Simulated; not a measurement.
# In2Si2Ga7, LDA: a self-consistent calculation at fixed positions

Program: an electronic-structure code (development build), plane waves with its own PAW datasets. The cell is a slab in vacuum. It was generated, and needn't be a real material.

## Input

Lengths are in Å, energies in eV and positions fractional. Keys for the starting density, mixing and convergence are left out.

```yaml
crystal:
  lattice:
    - [5.372498, 0.0, 0.0]
    - [1.271157, 6.105682, 0.0]
    - [0.0, 0.0, 22.30727668]
  atoms:
    - { symbol: In, position: [0.18586, 0.049509, 0.58023801] }
    - { symbol: In, position: [0.141432, 0.555396, 0.48607687] }
    - { symbol: Si, position: [0.689645, 0.127215, 0.4648187] }
    - { symbol: Si, position: [0.621217, 0.548765, 0.61895842] }
    - { symbol: Ga, position: [0.482384, 0.976612, 0.40137468] }
    - { symbol: Ga, position: [0.402254, 0.239588, 0.50660954] }
    - { symbol: Ga, position: [0.913094, 0.399564, 0.56975127] }
    - { symbol: Ga, position: [0.798167, 0.338252, 0.41717817] }
    - { symbol: Ga, position: [0.404242, 0.701813, 0.56669141] }
    - { symbol: Ga, position: [0.244613, 0.57884, 0.38104158] }
    - { symbol: Ga, position: [0.925474, 0.936068, 0.52073077] }
kpoints:
  mp_grid: { grid: [4, 3, 1], shift: [0.0, 0.5, 0.0] }
magnetization:
  spin_polarized: false
scf:
  occupations: { method: fermi_dirac }
  lower_state_search: "off"
hamiltonian:
  pseudopotentials: { kind: paw }
  xc: lda
efield:
  axis: 3
  dipole_correction: true
basis:
  ecutwfc: 420
```

## Result

- Free energy: -38059.1892 eV per cell, -3459.9263 eV per atom (its zero depends on the PAW datasets)
- Energy extrapolated to zero smearing: -38059.0868 eV per cell
- Valence electrons: 125
- k-points at the start of the run: 7
- Spin: not polarised

Electrons near each atom are the smooth valence density's integral over a sphere (radii in Å: In 1.40, Si 1.40, Ga 1.40). The spheres may overlap, only waves up to 11 Å⁻¹ are summed, and the values aren't ionic charges.

| Atom | Electrons |
|---|---|
| In 1 | 12.14 |
| In 2 | 12.07 |
| Si 3 | 5.45 |
| Si 4 | 4.36 |
| Ga 5 | 11.94 |
| Ga 6 | 12.96 |
| Ga 7 | 12.53 |
| Ga 8 | 12.30 |
| Ga 9 | 12.88 |
| Ga 10 | 11.79 |
| Ga 11 | 12.75 |

Long-wave Fourier components of the smooth valence density, as its integral over the cell times exp(-iG·r), in electrons:

| h k l | d, Å | Re | Im |
|---|---|---|---|
| 0 0 1 | 22.307 | -111 | -2.84 |
| 0 0 2 | 11.154 | 74.9 | 1.55 |
| 0 0 3 | 7.436 | -31.7 | 5.39 |
| 0 1 0 | 6.106 | -6.94 | -6.36 |
| 0 1 1 | 5.889 | 3.97 | 9.88 |
| 0 1 -1 | 5.889 | 5.93 | 3.91 |
| 0 0 4 | 5.577 | -3.33 | -15.8 |
| 0 1 2 | 5.356 | 2.41 | -12.5 |
| 0 1 -2 | 5.356 | -3.10 | -3.21 |
| 1 0 0 | 5.260 | 1.59 | -17.3 |
| 1 0 1 | 5.119 | -2.95 | 20.8 |
| 1 0 -1 | 5.119 | -2.90 | 8.59 |
| 1 0 2 | 4.757 | 3.78 | -18.7 |
| 1 0 -2 | 4.757 | 8.36 | 1.77 |

This state isn't known to be the ground state.
